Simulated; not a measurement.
# Sn2S4N4C4, PBE: a self-consistent calculation at fixed positions

Program: an electronic-structure code (development build), plane waves with its own PAW datasets. The cell matches entry 7237580 of the Crystallography Open Database, at 1.012 times its volume per atom.

## Input

Lengths are in Å, energies in eV and positions fractional. Keys for the starting density, mixing and convergence are left out.

```yaml
crystal:
  lattice:
    - [4.899364, 0.0, 0.0]
    - [-0.320258, 5.683813, 0.0]
    - [-1.30227, -1.91695, 9.960544]
  atoms:
    - { symbol: Sn, position: [0.67838, 0.18264, 0.24364] }
    - { symbol: Sn, position: [0.32162, 0.81736, 0.75636] }
    - { symbol: S, position: [0.23741, 0.86145, 0.09592] }
    - { symbol: S, position: [0.76259, 0.13855, 0.90408] }
    - { symbol: S, position: [0.1209, 0.2832, 0.62518] }
    - { symbol: S, position: [0.8791, 0.7168, 0.37482] }
    - { symbol: "N", position: [0.3627, 0.4093, 0.15043] }
    - { symbol: "N", position: [0.6373, 0.5907, 0.84957] }
    - { symbol: "N", position: [0.4208, 0.2229, 0.40715] }
    - { symbol: "N", position: [0.5792, 0.7771, 0.59285] }
    - { symbol: C, position: [0.3161, 0.598, 0.12839] }
    - { symbol: C, position: [0.6839, 0.402, 0.87161] }
    - { symbol: C, position: [0.3003, 0.2494, 0.49937] }
    - { symbol: C, position: [0.6997, 0.7506, 0.50063] }
kpoints:
  mp_grid: { grid: [4, 3, 2], shift: [0.5, 0.0, 0.5] }
magnetization:
  spin_polarized: false
scf:
  occupations: { method: fermi_dirac }
  lower_state_search: "off"
hamiltonian:
  pseudopotentials: { kind: paw }
  xc: pbe
basis:
  ecutwfc: 420
```

## Result

- Free energy: -18194.0918 eV per cell, -1299.5780 eV per atom (its zero depends on the PAW datasets)
- Energy extrapolated to zero smearing: -18194.0918 eV per cell
- Valence electrons: 88
- k-points at the start of the run: 12
- Spin: not polarised

Electrons near each atom are the smooth valence density's integral over a sphere (radii in Å: Sn 1.40, S 1.32, N 1.02, C 1.06). The spheres may overlap, only waves up to 11 Å⁻¹ are summed, and the values aren't ionic charges.

| Atom | Electrons |
|---|---|
| Sn 1 | 12.03 |
| Sn 2 | 12.03 |
| S 3 | 5.62 |
| S 4 | 5.62 |
| S 5 | 5.62 |
| S 6 | 5.62 |
| N 7 | 5.35 |
| N 8 | 5.35 |
| N 9 | 5.38 |
| N 10 | 5.38 |
| C 11 | 4.85 |
| C 12 | 4.85 |
| C 13 | 4.85 |
| C 14 | 4.85 |

Long-wave Fourier components of the smooth valence density, as its integral over the cell times exp(-iG·r), in electrons:

| h k l | d, Å | Re | Im |
|---|---|---|---|
| 0 0 1 | 9.960 | -2.41 | 0.00 |
| 0 1 0 | 5.581 | 2.20 | 0.00 |
| 0 1 -1 | 5.316 | 13.5 | 0.00 |
| 0 0 2 | 4.980 | -12.0 | 0.00 |
| 1 0 0 | 4.843 | -20.1 | 0.00 |
| 1 0 -1 | 4.617 | -7.95 | 0.00 |
| 0 1 1 | 4.519 | -18.4 | 0.00 |
| 1 0 1 | 4.134 | 5.71 | 0.00 |
| 0 1 -2 | 4.123 | -6.59 | 0.00 |
| 1 -1 0 | 3.815 | -6.30 | 0.00 |
| 1 0 -2 | 3.744 | 22.6 | 0.00 |
| 1 -1 1 | 3.585 | -16.1 | 0.00 |
| 1 1 -1 | 3.576 | -4.44 | 0.00 |
| 1 -1 -1 | 3.540 | -4.98 | 0.00 |

This state isn't known to be the ground state.
